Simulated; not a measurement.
# Ca4Tl4, revPBE: a self-consistent calculation at fixed positions

Program: an electronic-structure code (development build), plane waves with its own PAW datasets. The cell is disordered. It was generated, and needn't be a real material.

## Input

Lengths are in Å, energies in eV and positions fractional. Keys for the starting density, mixing and convergence are left out.

```yaml
crystal:
  lattice:
    - [6.184752, 0.77325, 0.567028]
    - [-0.315135, 5.895985, 0.476937]
    - [2.186451, 0.099509, 6.977948]
  atoms:
    - { symbol: Ca, position: [0.029541, 0.294229, 0.083034] }
    - { symbol: Ca, position: [0.47958, 0.115182, 0.688697] }
    - { symbol: Ca, position: [0.799058, 0.816559, 0.068508] }
    - { symbol: Ca, position: [0.453296, 0.268594, 0.246443] }
    - { symbol: Tl, position: [0.439266, 0.675423, 0.498532] }
    - { symbol: Tl, position: [0.759718, 0.449989, 0.803685] }
    - { symbol: Tl, position: [0.02128, 0.031802, 0.62076] }
    - { symbol: Tl, position: [0.99883, 0.645323, 0.396357] }
kpoints:
  mp_grid: { grid: [3, 3, 3], shift: [0.0, 0.5, 0.0] }
magnetization:
  spin_polarized: false
scf:
  occupations: { method: fermi_dirac }
  lower_state_search: "off"
hamiltonian:
  pseudopotentials: { kind: paw }
  xc: revpbe
basis:
  ecutwfc: 420
```

## Result

- Free energy: -53097.9507 eV per cell, -6637.2438 eV per atom (its zero depends on the PAW datasets)
- Energy extrapolated to zero smearing: -53097.8472 eV per cell
- Valence electrons: 92
- k-points at the start of the run: 14
- Spin: not polarised

Electrons near each atom are the smooth valence density's integral over a sphere (radii in Å: Ca 1.40, Tl 1.40). The spheres may overlap, only waves up to 11 Å⁻¹ are summed, and the values aren't ionic charges.

| Atom | Electrons |
|---|---|
| Ca 1 | 8.47 |
| Ca 2 | 8.44 |
| Ca 3 | 8.47 |
| Ca 4 | 8.48 |
| Tl 5 | 11.35 |
| Tl 6 | 11.39 |
| Tl 7 | 11.39 |
| Tl 8 | 11.36 |

Long-wave Fourier components of the smooth valence density, as its integral over the cell times exp(-iG·r), in electrons:

| h k l | d, Å | Re | Im |
|---|---|---|---|
| 0 0 1 | 6.746 | -12.6 | 3.04 |
| 0 1 0 | 5.899 | -4.97 | -1.22 |
| 1 0 0 | 5.772 | 6.67 | 8.27 |
| 1 0 1 | 5.549 | -2.06 | 11.3 |
| 0 1 1 | 4.551 | 3.30 | -5.43 |
| 0 1 -1 | 4.338 | -7.22 | -19.3 |
| 1 1 0 | 4.240 | -3.09 | -1.55 |
| 1 1 1 | 4.239 | 3.71 | 8.25 |
| 1 -1 0 | 4.020 | 5.37 | -9.83 |
| 1 -1 1 | 3.869 | 8.51 | -1.21 |
| 1 0 -1 | 3.739 | 11.1 | 14.3 |
| 1 0 2 | 3.561 | 6.16 | -5.90 |
| 0 0 2 | 3.373 | 0.73 | -9.54 |
| 1 1 -1 | 3.169 | -24.1 | -11.4 |

This state isn't known to be the ground state.
